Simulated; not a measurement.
# Pd3Ti3Ge3Eu2Pb6, PBE: a self-consistent calculation at fixed positions

Program: an electronic-structure code (development build), plane waves with its own PAW datasets. The cell is a stack of two films. It was generated, and needn't be a real material.

## Input

Lengths are in Å, energies in eV and positions fractional. Keys for the starting density, mixing and convergence are left out.

```yaml
crystal:
  lattice:
    - [6.692766, 0.15029, -0.043852]
    - [-3.216228, 5.699833, -0.060126]
    - [-0.065027, -0.140498, 10.034146]
  atoms:
    - { symbol: Pd, position: [0.15656, 0.135245, 0.085619] }
    - { symbol: Pd, position: [0.670531, 0.873805, 0.099168] }
    - { symbol: Pd, position: [0.903581, 0.385842, 0.0846] }
    - { symbol: Ti, position: [0.516731, 0.156727, 0.261089] }
    - { symbol: Ti, position: [0.337238, 0.550656, 0.253674] }
    - { symbol: Ti, position: [0.921319, 0.709113, 0.281256] }
    - { symbol: Ge, position: [0.256074, 0.789158, 0.084252] }
    - { symbol: Ge, position: [0.615789, 0.480702, 0.080457] }
    - { symbol: Ge, position: [0.934292, 0.154673, 0.268189] }
    - { symbol: Eu, position: [0.921548, 0.392148, 0.546948] }
    - { symbol: Eu, position: [0.224826, 0.038386, 0.833899] }
    - { symbol: Pb, position: [0.417756, 0.88802, 0.546748] }
    - { symbol: Pb, position: [0.731534, 0.56019, 0.82174] }
    - { symbol: Pb, position: [0.895658, 0.846673, 0.518976] }
    - { symbol: Pb, position: [0.25252, 0.559023, 0.822335] }
    - { symbol: Pb, position: [0.419265, 0.376476, 0.524141] }
    - { symbol: Pb, position: [0.74966, 0.039857, 0.848129] }
kpoints:
  mp_grid: { grid: [3, 3, 2], shift: [0.5, 0.5, 0.5] }
magnetization:
  spin_polarized: false
scf:
  occupations: { method: fermi_dirac }
  lower_state_search: "off"
hamiltonian:
  pseudopotentials: { kind: paw }
  xc: pbe
basis:
  ecutwfc: 420
```

## Result

- Free energy: -130263.7938 eV per cell, -7662.5761 eV per atom (its zero depends on the PAW datasets)
- Energy extrapolated to zero smearing: -130262.7870 eV per cell
- Valence electrons: 250
- k-points at the start of the run: 9
- Spin: not polarised

Electrons near each atom are the smooth valence density's integral over a sphere (radii in Å: Pd 1.40, Ti 1.40, Ge 1.40, Eu 1.40, Pb 1.40). The spheres may overlap, only waves up to 11 Å⁻¹ are summed, and the values aren't ionic charges.

| Atom | Electrons |
|---|---|
| Pd 1 | 17.40 |
| Pd 2 | 17.52 |
| Pd 3 | 17.53 |
| Ti 4 | 10.63 |
| Ti 5 | 10.72 |
| Ti 6 | 10.74 |
| Ge 7 | 13.11 |
| Ge 8 | 13.33 |
| Ge 9 | 13.19 |
| Eu 10 | 14.78 |
| Eu 11 | 14.86 |
| Pb 12 | 12.05 |
| Pb 13 | 12.11 |
| Pb 14 | 12.18 |
| Pb 15 | 12.06 |
| Pb 16 | 12.07 |
| Pb 17 | 12.09 |

Long-wave Fourier components of the smooth valence density, as its integral over the cell times exp(-iG·r), in electrons:

| h k l | d, Å | Re | Im |
|---|---|---|---|
| 0 0 1 | 10.031 | 35.5 | -28.2 |
| 1 0 0 | 5.901 | 11.6 | 7.73 |
| 0 1 0 | 5.769 | 0.26 | -3.97 |
| 1 -1 0 | 5.677 | 2.09 | 4.26 |
| 1 0 -1 | 5.143 | -7.15 | 5.67 |
| 0 1 -1 | 5.062 | 13.3 | 0.25 |
| 1 0 1 | 5.032 | 8.65 | -5.64 |
| 0 0 2 | 5.015 | 9.23 | -33.9 |
| 1 -1 1 | 4.948 | 11.9 | 2.78 |
| 0 1 1 | 4.942 | -0.43 | -1.89 |
| 1 -1 -1 | 4.933 | -4.42 | 5.92 |
| 1 0 -2 | 3.869 | -4.55 | 2.58 |
| 0 1 -2 | 3.838 | -1.93 | -4.21 |
| 1 0 2 | 3.776 | 3.81 | 4.51 |

This state isn't known to be the ground state.
